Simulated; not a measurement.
# Tm2As4Cu2, PBE: a self-consistent calculation at fixed positions

Program: an electronic-structure code (development build), plane waves with its own PAW datasets. The cell is strained, with displaced atoms. It was generated, and needn't be a real material.

## Input

Lengths are in Å, energies in eV and positions fractional. Keys for the starting density, mixing and convergence are left out.

```yaml
crystal:
  lattice:
    - [3.912786, 0.108351, -0.003002]
    - [0.108351, 3.90076, -0.060391]
    - [-0.007616, -0.153219, 10.01776]
  atoms:
    - { symbol: Tm, position: [0.223212, 0.249276, 0.229546] }
    - { symbol: Tm, position: [0.755397, 0.768286, 0.75241] }
    - { symbol: As, position: [0.776914, 0.250895, 0.005535] }
    - { symbol: As, position: [0.289016, 0.728747, 0.99196] }
    - { symbol: As, position: [0.736452, 0.754523, 0.341215] }
    - { symbol: As, position: [0.265121, 0.281374, 0.663453] }
    - { symbol: Cu, position: [0.760649, 0.252393, 0.491725] }
    - { symbol: Cu, position: [0.271161, 0.736995, 0.505635] }
kpoints:
  mp_grid: { grid: [5, 5, 2], shift: [0.0, 0.5, 0.0] }
magnetization:
  spin_polarized: false
scf:
  occupations: { method: fermi_dirac }
  lower_state_search: "off"
hamiltonian:
  pseudopotentials: { kind: paw }
  xc: pbe
basis:
  ecutwfc: 420
```

## Result

- Free energy: -58503.0479 eV per cell, -7312.8810 eV per atom (its zero depends on the PAW datasets)
- Energy extrapolated to zero smearing: -58502.6722 eV per cell
- Valence electrons: 144
- k-points at the start of the run: 26
- Spin: not polarised

Electrons near each atom are the smooth valence density's integral over a sphere (radii in Å: Tm 1.40, As 1.40, Cu 1.40). The spheres may overlap, only waves up to 11 Å⁻¹ are summed, and the values aren't ionic charges.

| Atom | Electrons |
|---|---|
| Tm 1 | 20.89 |
| Tm 2 | 20.91 |
| As 3 | 14.00 |
| As 4 | 13.98 |
| As 5 | 14.24 |
| As 6 | 14.25 |
| Cu 7 | 18.62 |
| Cu 8 | 18.64 |

Long-wave Fourier components of the smooth valence density, as its integral over the cell times exp(-iG·r), in electrons:

| h k l | d, Å | Re | Im |
|---|---|---|---|
| 0 0 1 | 10.014 | -20.3 | 0.33 |
| 0 0 2 | 5.007 | 9.72 | -3.10 |
| 1 0 0 | 3.908 | -0.40 | 0.55 |
| 0 1 0 | 3.895 | -2.99 | -0.06 |
| 0 1 -1 | 3.668 | 18.9 | -2.09 |
| 1 0 -1 | 3.641 | 14.7 | 0.64 |
| 1 0 1 | 3.640 | -11.3 | -4.90 |
| 0 1 1 | 3.593 | -16.8 | -2.77 |
| 0 0 3 | 3.338 | 5.31 | -2.43 |
| 0 1 -2 | 3.121 | 18.2 | -2.13 |
| 1 0 -2 | 3.081 | 19.6 | 0.78 |
| 1 0 2 | 3.080 | -27.7 | -0.70 |
| 0 1 2 | 3.030 | -25.5 | 1.90 |
| 1 1 0 | 2.839 | -1.59 | -2.78 |

This state isn't known to be the ground state.
